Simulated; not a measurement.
# Pb2Nb6, r2SCAN: a self-consistent calculation at fixed positions

Program: an electronic-structure code (development build), plane waves with its own PAW datasets. The cell matches entry 1522362 of the Crystallography Open Database, at 1.034 times its volume per atom.

## Input

Lengths are in Å, energies in eV and positions fractional. Keys for the starting density, mixing and convergence are left out.

```yaml
crystal:
  lattice:
    - [5.379244, 0.0, 0.0]
    - [0.0, 5.379244, 0.0]
    - [0.0, 0.0, 5.379244]
  atoms:
    - { symbol: Pb, position: [0.0, 0.0, 0.0] }
    - { symbol: Pb, position: [0.5, 0.5, 0.5] }
    - { symbol: Nb, position: [0.25, 0.0, 0.5] }
    - { symbol: Nb, position: [0.5, 0.75, 0.0] }
    - { symbol: Nb, position: [0.75, 0.0, 0.5] }
    - { symbol: Nb, position: [0.5, 0.25, 0.0] }
    - { symbol: Nb, position: [0.0, 0.5, 0.75] }
    - { symbol: Nb, position: [0.0, 0.5, 0.25] }
kpoints:
  mp_grid: { grid: [4, 4, 4], shift: [0.5, 0.5, 0.5] }
magnetization:
  spin_polarized: false
scf:
  occupations: { method: fermi_dirac }
  lower_state_search: "off"
hamiltonian:
  pseudopotentials: { kind: paw }
  xc: r2scan
basis:
  ecutwfc: 500
```

## Result

- Free energy: -51223.4566 eV per cell, -6402.9321 eV per atom (its zero depends on the PAW datasets)
- Energy extrapolated to zero smearing: -51223.2979 eV per cell
- Valence electrons: 106
- k-points at the start of the run: 4
- Spin: not polarised

Electrons near each atom are the smooth valence density's integral over a sphere (radii in Å: Pb 1.40, Nb 1.40). The spheres may overlap, only waves up to 11 Å⁻¹ are summed, and the values aren't ionic charges.

| Atom | Electrons |
|---|---|
| Pb 1 | 12.39 |
| Pb 2 | 12.39 |
| Nb 3 | 11.35 |
| Nb 4 | 11.35 |
| Nb 5 | 11.35 |
| Nb 6 | 11.35 |
| Nb 7 | 11.35 |
| Nb 8 | 11.35 |

Long-wave Fourier components of the smooth valence density, as its integral over the cell times exp(-iG·r), in electrons:

| h k l | d, Å | Re | Im |
|---|---|---|---|
| 0 1 1 | 3.804 | 1.49 | 0.00 |
| 0 1 -1 | 3.804 | 1.49 | 0.00 |
| 1 0 1 | 3.804 | 1.49 | 0.00 |
| 1 0 -1 | 3.804 | 1.49 | 0.00 |
| 1 1 0 | 3.804 | 1.49 | 0.00 |
| 1 -1 0 | 3.804 | 1.49 | 0.00 |
| 0 0 2 | 2.690 | 25.2 | 0.00 |
| 0 2 0 | 2.690 | 25.2 | 0.00 |
| 2 0 0 | 2.690 | 25.2 | 0.00 |
| 0 1 2 | 2.406 | 20.0 | 0.00 |
| 0 1 -2 | 2.406 | 20.0 | 0.00 |
| 0 2 1 | 2.406 | -20.0 | 0.00 |
| 0 2 -1 | 2.406 | -20.0 | 0.00 |
| 1 0 2 | 2.406 | -20.0 | 0.00 |

This state isn't known to be the ground state.
